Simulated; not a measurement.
# PdNiO4, r2SCAN: a self-consistent calculation at fixed positions

Program: an electronic-structure code (development build), plane waves with its own PAW datasets. The cell is a crystal's, with a point defect. It was generated, and needn't be a real material.

## Input

Lengths are in Å, energies in eV and positions fractional. Keys for the starting density, mixing and convergence are left out.

```yaml
crystal:
  lattice:
    - [-2.60636, 0.005286, 2.624936]
    - [2.588052, 0.005557, 2.606627]
    - [0.000271, 5.220952, 0.010844]
  atoms:
    - { symbol: Pd, position: [0.00454, 0.978592, 0.003813], spin: 1.0 }
    - { symbol: Ni, position: [0.508341, 0.500371, 0.501206], spin: -2.0 }
    - { symbol: O, position: [0.990069, 0.482158, 0.247741], spin: 0.0 }
    - { symbol: O, position: [0.488727, 0.976807, 0.742205], spin: 0.0 }
    - { symbol: O, position: [0.006421, 0.504875, 0.740114], spin: 0.0 }
    - { symbol: O, position: [0.517312, 0.001226, 0.267606], spin: 0.0 }
kpoints:
  mp_grid: { grid: [5, 5, 4], shift: [0.5, 0.5, 0.0] }
magnetization:
  spin_polarized: true
scf:
  occupations: { method: gaussian, width: 0.1844 }
hamiltonian:
  pseudopotentials: { kind: paw }
  xc: r2scan
total_charge: -2
basis:
  ecutwfc: 500
```

## Result

- Free energy: -15078.0219 eV per cell, -2513.0036 eV per atom (its zero depends on the PAW datasets)
- Energy extrapolated to zero smearing: -15077.9922 eV per cell
- Valence electrons: 62
- k-points at the start of the run: 51
- Spin: collinear
- Total spin moment of the cell: about -3.8 μB

Electrons near each atom are the smooth valence density's integral over a sphere (radii in Å: Pd 1.40, Ni 1.38, O 0.95). The spheres may overlap, only waves up to 11 Å⁻¹ are summed, and the values aren't ionic charges. The spin moments are the program's own, from other spheres that don't overlap.

| Atom | Electrons | Spin moment, μB |
|---|---|---|
| Pd 1 | 17.28 | -0.44 |
| Ni 2 | 17.37 | -1.62 |
| O 3 | 5.61 | -0.39 |
| O 4 | 5.60 | -0.48 |
| O 5 | 5.60 | -0.42 |
| O 6 | 5.61 | -0.46 |

Long-wave Fourier components of the smooth valence density, as its integral over the cell times exp(-iG·r), in electrons:

| h k l | d, Å | Re | Im |
|---|---|---|---|
| 0 0 1 | 5.221 | -1.92 | -0.22 |
| 1 0 0 | 3.699 | -1.37 | 0.69 |
| 0 1 0 | 3.673 | -1.54 | 2.08 |
| 1 0 1 | 3.022 | 26.9 | -1.47 |
| 1 0 -1 | 3.014 | 24.4 | -0.65 |
| 0 1 1 | 3.008 | 23.3 | 1.05 |
| 0 1 -1 | 3.000 | 25.7 | 1.89 |
| 1 1 0 | 2.616 | 6.80 | -0.42 |
| 0 0 2 | 2.611 | 6.82 | -0.81 |
| 1 -1 0 | 2.597 | 6.54 | -1.34 |
| 1 1 1 | 2.342 | -1.55 | 1.45 |
| 1 1 -1 | 2.335 | -2.23 | 1.70 |
| 1 -1 -1 | 2.325 | -2.17 | -0.80 |
| 1 -1 1 | 2.325 | -1.81 | -1.08 |

This state isn't known to be the ground state.
